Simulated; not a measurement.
# W4B4, r2SCAN with spin-orbit coupling: a self-consistent calculation at fixed positions

Program: an electronic-structure code (development build), plane waves with its own PAW datasets. The cell is strained, with displaced atoms. It was generated, and needn't be a real material.

## Input

Lengths are in Å, energies in eV and positions fractional. Keys for the starting density, mixing and convergence are left out.

```yaml
crystal:
  lattice:
    - [-0.000933, 3.116315, -0.00084]
    - [3.11355, -0.000933, -0.035195]
    - [1.651951, 1.559973, -8.461171]
  atoms:
    - { symbol: W, position: [0.208251, 0.182123, 0.607931], spin: 1, spin_axis: [0.18856, 0.17806, -0.96578] }
    - { symbol: W, position: [0.9524, 0.470603, 0.099484], spin: 1, spin_axis: [0.18856, 0.17806, -0.96578] }
    - { symbol: W, position: [0.532327, 0.038222, 0.901995], spin: 1, spin_axis: [0.18856, 0.17806, -0.96578] }
    - { symbol: W, position: [0.787372, 0.806082, 0.391536], spin: 1, spin_axis: [0.18856, 0.17806, -0.96578] }
    - { symbol: B, position: [0.36714, 0.367376, 0.296129] }
    - { symbol: B, position: [0.075704, 0.626296, 0.793985] }
    - { symbol: B, position: [0.390774, 0.909157, 0.205266] }
    - { symbol: B, position: [0.636016, 0.642312, 0.709204] }
kpoints:
  mp_grid: { grid: [6, 6, 2], shift: [0.0, 0.0, 0.0] }
magnetization:
  noncollinear: true
  spin_orbit: true
scf:
  occupations: { method: fermi_dirac }
hamiltonian:
  pseudopotentials: { kind: paw_fr }
  xc: r2scan
basis:
  ecutwfc: 500
```

## Result

- Free energy: -42120.4595 eV per cell, -5265.0574 eV per atom (its zero depends on the PAW datasets)
- Energy extrapolated to zero smearing: -42120.4227 eV per cell
- Valence electrons: 68
- k-points at the start of the run: 72
- Spin: spinor wavefunctions, with every site's spin moment under 0.01 μB

Electrons near each atom are the smooth valence density's integral over a sphere (radii in Å: W 1.40, B 1.15). The spheres may overlap, only waves up to 11 Å⁻¹ are summed, and the values aren't ionic charges.

| Atom | Electrons |
|---|---|
| W 1 | 12.89 |
| W 2 | 12.92 |
| W 3 | 12.94 |
| W 4 | 12.90 |
| B 5 | 3.56 |
| B 6 | 3.63 |
| B 7 | 3.59 |
| B 8 | 3.58 |

Long-wave Fourier components of the smooth valence density, as its integral over the cell times exp(-iG·r), in electrons:

| h k l | d, Å | Re | Im |
|---|---|---|---|
| 0 0 1 | 8.441 | 0.95 | -0.10 |
| 0 0 2 | 4.221 | 3.70 | 0.05 |
| 0 1 1 | 3.074 | 2.73 | 4.64 |
| 1 0 1 | 3.065 | 4.83 | -3.44 |
| 1 0 0 | 3.064 | 1.76 | 2.25 |
| 0 1 0 | 3.049 | 3.98 | -1.06 |
| 0 0 3 | 2.814 | 2.28 | -0.03 |
| 0 1 2 | 2.751 | -8.44 | 8.44 |
| 1 0 2 | 2.727 | -9.29 | -9.09 |
| 1 0 -1 | 2.726 | -8.59 | 7.58 |
| 0 1 -1 | 2.698 | -9.15 | -7.82 |
| 0 1 3 | 2.315 | 10.7 | 10.8 |
| 1 0 3 | 2.291 | 10.2 | -10.1 |
| 1 0 -2 | 2.289 | 9.77 | 10.2 |

This state isn't known to be the ground state.
